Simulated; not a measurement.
# CsSb, PBEsol: a self-consistent calculation at fixed positions

Program: an electronic-structure code (development build), plane waves with its own PAW datasets. The cell is a known structure type with other elements put in, at an estimated volume. It was generated, and needn't be a real material.

## Input

Lengths are in Å, energies in eV and positions fractional. Keys for the starting density, mixing and convergence are left out.

```yaml
crystal:
  lattice:
    - [0.0, 3.428274, 3.428274]
    - [3.428274, 0.0, 3.428274]
    - [3.428274, 3.428274, 0.0]
  atoms:
    - { symbol: Cs, position: [0.0, 0.0, 0.0] }
    - { symbol: Sb, position: [0.5, 0.5, 0.5] }
kpoints:
  mp_grid: { grid: [5, 5, 5], shift: [0.0, 0.0, 0.0] }
magnetization:
  spin_polarized: false
scf:
  occupations: { method: fermi_dirac }
  lower_state_search: "off"
hamiltonian:
  pseudopotentials: { kind: paw }
  xc: pbesol
basis:
  ecutwfc: 420
```

## Result

- Free energy: -11992.6614 eV per cell, -5996.3307 eV per atom (its zero depends on the PAW datasets)
- Energy extrapolated to zero smearing: -11992.5862 eV per cell
- Valence electrons: 24
- k-points at the start of the run: 10
- Spin: not polarised

Electrons near each atom are the smooth valence density's integral over a sphere (radii in Å: Cs 1.40, Sb 1.40). The spheres may overlap, only waves up to 11 Å⁻¹ are summed, and the values aren't ionic charges.

| Atom | Electrons |
|---|---|
| Cs 1 | 6.72 |
| Sb 2 | 13.04 |

Long-wave Fourier components of the smooth valence density, as its integral over the cell times exp(-iG·r), in electrons:

| h k l | d, Å | Re | Im |
|---|---|---|---|
| 0 0 1 | 3.959 | -6.18 | 0.00 |
| 0 1 0 | 3.959 | -6.18 | 0.00 |
| 1 0 0 | 3.959 | -6.18 | 0.00 |
| 1 1 1 | 3.959 | -6.18 | 0.00 |
| 0 1 1 | 3.428 | 13.6 | 0.00 |
| 1 0 1 | 3.428 | 13.6 | 0.00 |
| 1 1 0 | 3.428 | 13.6 | 0.00 |
| 0 1 -1 | 2.424 | 8.89 | 0.00 |
| 1 0 -1 | 2.424 | 8.89 | 0.00 |
| 1 1 2 | 2.424 | 8.89 | 0.00 |
| 1 2 1 | 2.424 | 8.89 | 0.00 |
| 1 -1 0 | 2.424 | 8.89 | 0.00 |
| 2 1 1 | 2.424 | 8.89 | 0.00 |
| 0 1 2 | 2.067 | -5.28 | 0.00 |

This state isn't known to be the ground state.
